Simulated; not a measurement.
# Er2S6Ba2, r2SCAN: a self-consistent calculation at fixed positions

Program: an electronic-structure code (development build), plane waves with its own PAW datasets. The cell is a known structure type with other elements put in, at an estimated volume. It was generated, and needn't be a real material.

## Input

Lengths are in Å, energies in eV and positions fractional. Keys for the starting density, mixing and convergence are left out.

```yaml
crystal:
  lattice:
    - [6.88913438, 0.0, 0.0]
    - [-3.44456719, 5.96616704, 0.0]
    - [0.0, 0.0, 5.91225556]
  atoms:
    - { symbol: Er, position: [0.0, 0.0, 0.0], spin: 3.0 }
    - { symbol: Er, position: [0.0, 0.0, 0.5], spin: -3.0 }
    - { symbol: S, position: [0.1655, 0.331, 0.25], spin: 0.0 }
    - { symbol: S, position: [0.8345, 0.1655, 0.75], spin: 0.0 }
    - { symbol: S, position: [0.669, 0.8345, 0.25], spin: 0.0 }
    - { symbol: S, position: [0.8345, 0.669, 0.75], spin: 0.0 }
    - { symbol: S, position: [0.1655, 0.8345, 0.25], spin: 0.0 }
    - { symbol: S, position: [0.331, 0.1655, 0.75], spin: 0.0 }
    - { symbol: Ba, position: [0.3333, 0.6667, 0.75], spin: 0.0 }
    - { symbol: Ba, position: [0.6666, 0.3333, 0.25], spin: 0.0 }
kpoints:
  mp_grid: { grid: [3, 3, 3], shift: [0.0, 0.0, 0.5] }
magnetization:
  spin_polarized: true
scf:
  occupations: { method: methfessel_paxton, width: 0.014 }
hamiltonian:
  pseudopotentials: { kind: paw }
  xc: r2scan
basis:
  ecutwfc: 500
```

## Result

- Free energy: -41580.0577 eV per cell, -4158.0058 eV per atom (its zero depends on the PAW datasets)
- Energy extrapolated to zero smearing: -41580.0577 eV per cell
- Valence electrons: 100
- k-points at the start of the run: 14 (the crystal's symmetry wasn't imposed)
- Spin: collinear
- Total spin moment of the cell: about 0.1 μB

Electrons near each atom are the smooth valence density's integral over a sphere (radii in Å: Er 1.40, S 1.32, Ba 1.40). The spheres may overlap, only waves up to 11 Å⁻¹ are summed, and the values aren't ionic charges. The spin moments are the program's own, from other spheres that don't overlap.

| Atom | Electrons | Spin moment, μB |
|---|---|---|
| Er 1 | 20.45 | 2.99 |
| Er 2 | 20.45 | -2.99 |
| S 3 | 5.45 | 0.01 |
| S 4 | 5.45 | 0.01 |
| S 5 | 5.45 | 0.01 |
| S 6 | 5.45 | 0.01 |
| S 7 | 5.45 | 0.01 |
| S 8 | 5.45 | 0.01 |
| Ba 9 | 7.28 | 0.00 |
| Ba 10 | 7.28 | 0.00 |

Long-wave Fourier components of the smooth valence density, as its integral over the cell times exp(-iG·r), in electrons:

| h k l | d, Å | Re | Im |
|---|---|---|---|
| 0 1 0 | 5.966 | 36.6 | 0.00 |
| 1 0 0 | 5.966 | 36.6 | 0.00 |
| 1 -1 0 | 5.966 | 36.6 | 0.00 |
| 0 1 1 | 4.199 | -2.47 | 0.00 |
| 0 1 -1 | 4.199 | 2.47 | 0.00 |
| 1 0 1 | 4.199 | 2.47 | 0.00 |
| 1 0 -1 | 4.199 | -2.47 | 0.00 |
| 1 -1 1 | 4.199 | -2.47 | 0.00 |
| 1 -1 -1 | 4.199 | 2.47 | 0.00 |
| 1 1 0 | 3.445 | 33.1 | 0.00 |
| 1 -2 0 | 3.445 | 33.1 | 0.00 |
| 2 -1 0 | 3.445 | 33.1 | 0.01 |
| 0 2 0 | 2.983 | 17.4 | 0.00 |
| 2 0 0 | 2.983 | 17.4 | 0.00 |

This state isn't known to be the ground state. An open f shell has many self-consistent states, and a run often ends in a higher one.
